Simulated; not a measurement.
# Cr4Se8Ga, r2SCAN: a self-consistent calculation at fixed positions

Program: an electronic-structure code (development build), plane waves with its own PAW datasets. The cell is a known structure type with other elements put in, at an estimated volume. It was generated, and needn't be a real material.

## Input

Lengths are in Å, energies in eV and positions fractional. Keys for the starting density, mixing and convergence are left out.

```yaml
crystal:
  lattice:
    - [0.0, 5.081893, 5.081893]
    - [5.081893, 0.0, 5.081893]
    - [5.081893, 5.081893, 0.0]
  atoms:
    - { symbol: Cr, position: [0.39927, 0.39927, 0.39927] }
    - { symbol: Cr, position: [0.80219, 0.39927, 0.39927] }
    - { symbol: Cr, position: [0.39927, 0.39927, 0.80219] }
    - { symbol: Cr, position: [0.39927, 0.80219, 0.39927] }
    - { symbol: Se, position: [0.63623, 0.63623, 0.63623] }
    - { symbol: Se, position: [0.09131, 0.63623, 0.63623] }
    - { symbol: Se, position: [0.63623, 0.63623, 0.09131] }
    - { symbol: Se, position: [0.63623, 0.09131, 0.63623] }
    - { symbol: Se, position: [0.13645, 0.13645, 0.13645] }
    - { symbol: Se, position: [0.59065, 0.13645, 0.13645] }
    - { symbol: Se, position: [0.13645, 0.13645, 0.59065] }
    - { symbol: Se, position: [0.13645, 0.59065, 0.13645] }
    - { symbol: Ga, position: [0.0, 0.0, 0.0] }
kpoints:
  mp_grid: { grid: [3, 3, 3], shift: [0.0, 0.0, 0.0] }
magnetization:
  spin_polarized: false
scf:
  occupations: { method: fermi_dirac, width: 0.0485 }
  lower_state_search: "off"
hamiltonian:
  pseudopotentials: { kind: paw }
  xc: r2scan
basis:
  ecutwfc: 500
```

## Result

- Free energy: -61151.1960 eV per cell, -4703.9382 eV per atom (its zero depends on the PAW datasets)
- Energy extrapolated to zero smearing: -61151.1368 eV per cell
- Valence electrons: 197
- k-points at the start of the run: 4
- Spin: not polarised

Electrons near each atom are the smooth valence density's integral over a sphere (radii in Å: Cr 1.40, Se 1.40, Ga 1.40). The spheres may overlap, only waves up to 11 Å⁻¹ are summed, and the values aren't ionic charges.

| Atom | Electrons |
|---|---|
| Cr 1 | 13.35 |
| Cr 2 | 13.35 |
| Cr 3 | 13.35 |
| Cr 4 | 13.35 |
| Se 5 | 15.08 |
| Se 6 | 15.08 |
| Se 7 | 15.08 |
| Se 8 | 15.08 |
| Se 9 | 15.07 |
| Se 10 | 15.07 |
| Se 11 | 15.07 |
| Se 12 | 15.07 |
| Ga 13 | 12.24 |

Long-wave Fourier components of the smooth valence density, as its integral over the cell times exp(-iG·r), in electrons:

| h k l | d, Å | Re | Im |
|---|---|---|---|
| 0 0 1 | 5.868 | -14.5 | -10.3 |
| 0 1 0 | 5.868 | -14.5 | -10.3 |
| 1 0 0 | 5.868 | -14.5 | -10.3 |
| 1 1 1 | 5.868 | -14.5 | 10.3 |
| 0 1 1 | 5.082 | 9.90 | 0.00 |
| 1 0 1 | 5.082 | 9.90 | 0.00 |
| 1 1 0 | 5.082 | 9.90 | 0.00 |
| 0 1 -1 | 3.593 | 15.5 | 0.00 |
| 1 0 -1 | 3.593 | 15.5 | 0.00 |
| 1 1 2 | 3.593 | 15.5 | 0.00 |
| 1 2 1 | 3.593 | 15.5 | 0.00 |
| 1 -1 0 | 3.593 | 15.5 | 0.00 |
| 2 1 1 | 3.593 | 15.5 | 0.00 |
| 0 1 2 | 3.064 | 17.0 | -12.5 |

This state isn't known to be the ground state.
